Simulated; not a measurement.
# Cr4S8Cd2, a composed functional: a self-consistent calculation at fixed positions

Program: an electronic-structure code (development build), plane waves with its own PAW datasets. The cell is strained, with displaced atoms. It was generated, and needn't be a real material.

## Input

Lengths are in Å, energies in eV and positions fractional. Keys for the starting density, mixing and convergence are left out.

```yaml
crystal:
  lattice:
    - [-0.12761, 5.055118, 4.874878]
    - [5.089469, -0.104416, 4.851684]
    - [5.106699, 5.049155, -0.121647]
  atoms:
    - { symbol: Cr, position: [0.611266, 0.620316, 0.631832] }
    - { symbol: Cr, position: [0.119936, 0.633574, 0.61113] }
    - { symbol: Cr, position: [0.632814, 0.632388, 0.140205] }
    - { symbol: Cr, position: [0.618222, 0.119678, 0.624912] }
    - { symbol: S, position: [0.407054, 0.389724, 0.382891] }
    - { symbol: S, position: [0.431206, 0.835422, 0.860269] }
    - { symbol: S, position: [0.409783, 0.382819, 0.824537] }
    - { symbol: S, position: [0.845456, 0.447293, 0.839197] }
    - { symbol: S, position: [0.813687, 0.38984, 0.408641] }
    - { symbol: S, position: [0.871589, 0.84721, 0.86714] }
    - { symbol: S, position: [0.382718, 0.824039, 0.387095] }
    - { symbol: S, position: [0.862838, 0.864946, 0.402147] }
    - { symbol: Cd, position: [0.990267, 0.015898, 0.995323] }
    - { symbol: Cd, position: [0.261373, 0.231848, 0.266335] }
kpoints:
  mp_grid: { grid: [3, 3, 3], shift: [0.5, 0.0, 0.0] }
magnetization:
  spin_polarized: false
scf:
  occupations: { method: fermi_dirac }
  lower_state_search: "off"
hamiltonian:
  pseudopotentials: { kind: paw }
  xc: { exchange: { slater: 0.34, rpw86: 0.66 }, correlation: pbe }
basis:
  ecutwfc: 420
```

## Result

- Free energy: -37066.7007 eV per cell, -2647.6215 eV per atom (its zero depends on the PAW datasets)
- Energy extrapolated to zero smearing: -37066.3019 eV per cell
- Valence electrons: 144
- k-points at the start of the run: 14
- Spin: not polarised

Electrons near each atom are the smooth valence density's integral over a sphere (radii in Å: Cr 1.40, S 1.32, Cd 1.40). The spheres may overlap, only waves up to 11 Å⁻¹ are summed, and the values aren't ionic charges.

| Atom | Electrons |
|---|---|
| Cr 1 | 13.87 |
| Cr 2 | 13.55 |
| Cr 3 | 13.67 |
| Cr 4 | 13.53 |
| S 5 | 5.49 |
| S 6 | 5.43 |
| S 7 | 5.46 |
| S 8 | 5.47 |
| S 9 | 5.48 |
| S 10 | 5.47 |
| S 11 | 5.56 |
| S 12 | 5.43 |
| Cd 13 | 18.88 |
| Cd 14 | 18.85 |

Long-wave Fourier components of the smooth valence density, as its integral over the cell times exp(-iG·r), in electrons:

| h k l | d, Å | Re | Im |
|---|---|---|---|
| 1 0 0 | 5.900 | -6.43 | 5.54 |
| 0 0 1 | 5.897 | -7.01 | 3.09 |
| 0 1 0 | 5.865 | -1.93 | 4.11 |
| 1 1 1 | 5.707 | -2.94 | -2.07 |
| 0 1 1 | 5.159 | 1.74 | -1.70 |
| 1 0 1 | 5.103 | 0.71 | 3.99 |
| 1 1 0 | 4.922 | 1.42 | -1.22 |
| 1 -1 0 | 3.668 | 31.4 | -2.73 |
| 1 0 -1 | 3.614 | 31.2 | 2.64 |
| 1 1 2 | 3.589 | 30.3 | 3.56 |
| 0 1 -1 | 3.579 | 30.3 | 2.20 |
| 1 2 1 | 3.511 | 30.4 | -4.46 |
| 2 1 1 | 3.507 | 30.1 | -3.94 |
| 1 -1 -1 | 3.133 | 27.9 | 28.9 |

This state isn't known to be the ground state.
